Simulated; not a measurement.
# As8In8Ga, r2SCAN: a self-consistent calculation at fixed positions

Program: an electronic-structure code (development build), plane waves with its own PAW datasets. The cell is a crystal's, with a point defect. It was generated, and needn't be a real material.

## Input

Lengths are in Å, energies in eV and positions fractional. Keys for the starting density, mixing and convergence are left out.

```yaml
crystal:
  lattice:
    - [-0.010309, 6.311126, 6.311451]
    - [6.153914, -0.038466, 6.339609]
    - [6.151337, 0.015272, -6.337032]
  atoms:
    - { symbol: As, position: [0.255039, 0.123647, 0.129636] }
    - { symbol: As, position: [0.250477, 0.622962, 0.127955] }
    - { symbol: As, position: [0.73581, 0.131081, 0.110725] }
    - { symbol: As, position: [0.256672, 0.117453, 0.594037] }
    - { symbol: As, position: [0.751863, 0.632435, 0.129947] }
    - { symbol: As, position: [0.262109, 0.622194, 0.639121] }
    - { symbol: As, position: [0.754158, 0.119761, 0.63642] }
    - { symbol: As, position: [0.75259, 0.60831, 0.636498] }
    - { symbol: In, position: [0.995896, 0.984596, 0.991507] }
    - { symbol: In, position: [0.005814, 0.501377, 0.978433] }
    - { symbol: In, position: [0.477771, 0.0094, 0.997412] }
    - { symbol: In, position: [0.993578, 0.991334, 0.494835] }
    - { symbol: In, position: [0.502202, 0.501382, 0.004627] }
    - { symbol: In, position: [0.003983, 0.486575, 0.502493] }
    - { symbol: In, position: [0.519877, 0.987604, 0.490065] }
    - { symbol: In, position: [0.487892, 0.50617, 0.504075] }
    - { symbol: Ga, position: [0.038857, 0.69093, 0.748588] }
kpoints:
  mp_grid: { grid: [3, 3, 3], shift: [0.0, 0.5, 0.5] }
magnetization:
  spin_polarized: false
scf:
  occupations: { method: fermi_dirac }
  lower_state_search: "off"
hamiltonian:
  pseudopotentials: { kind: paw }
  xc: r2scan
basis:
  ecutwfc: 500
```

## Result

- Free energy: -87603.9465 eV per cell, -5153.1733 eV per atom (its zero depends on the PAW datasets)
- Energy extrapolated to zero smearing: -87603.8743 eV per cell
- Valence electrons: 237
- k-points at the start of the run: 14
- Spin: not polarised

Electrons near each atom are the smooth valence density's integral over a sphere (radii in Å: As 1.40, In 1.40, Ga 1.40). The spheres may overlap, only waves up to 11 Å⁻¹ are summed, and the values aren't ionic charges.

| Atom | Electrons |
|---|---|
| As 1 | 14.08 |
| As 2 | 14.13 |
| As 3 | 14.02 |
| As 4 | 13.99 |
| As 5 | 13.98 |
| As 6 | 14.21 |
| As 7 | 14.09 |
| As 8 | 14.17 |
| In 9 | 11.43 |
| In 10 | 11.47 |
| In 11 | 11.39 |
| In 12 | 11.36 |
| In 13 | 11.44 |
| In 14 | 11.41 |
| In 15 | 11.46 |
| In 16 | 11.47 |
| Ga 17 | 12.08 |

Long-wave Fourier components of the smooth valence density, as its integral over the cell times exp(-iG·r), in electrons:

| h k l | d, Å | Re | Im |
|---|---|---|---|
| 0 1 0 | 7.275 | -4.68 | 12.3 |
| 0 0 1 | 7.255 | 0.55 | 13.6 |
| 1 0 -1 | 7.233 | -0.04 | -13.5 |
| 1 1 0 | 7.217 | -1.58 | 14.0 |
| 1 1 -1 | 6.338 | 13.5 | 1.38 |
| 1 0 0 | 6.338 | 9.04 | -3.62 |
| 0 1 1 | 6.153 | -12.4 | -6.89 |
| 0 1 -1 | 4.501 | 9.96 | 7.89 |
| 2 1 -1 | 4.463 | 10.7 | 3.00 |
| 1 -1 -1 | 4.423 | -8.34 | 5.03 |
| 1 2 0 | 4.415 | -10.1 | 0.59 |
| 1 0 -2 | 4.414 | -11.4 | -7.10 |
| 1 1 1 | 4.406 | -10.8 | 5.73 |
| 1 -1 0 | 3.824 | -6.94 | -8.27 |

This state isn't known to be the ground state.
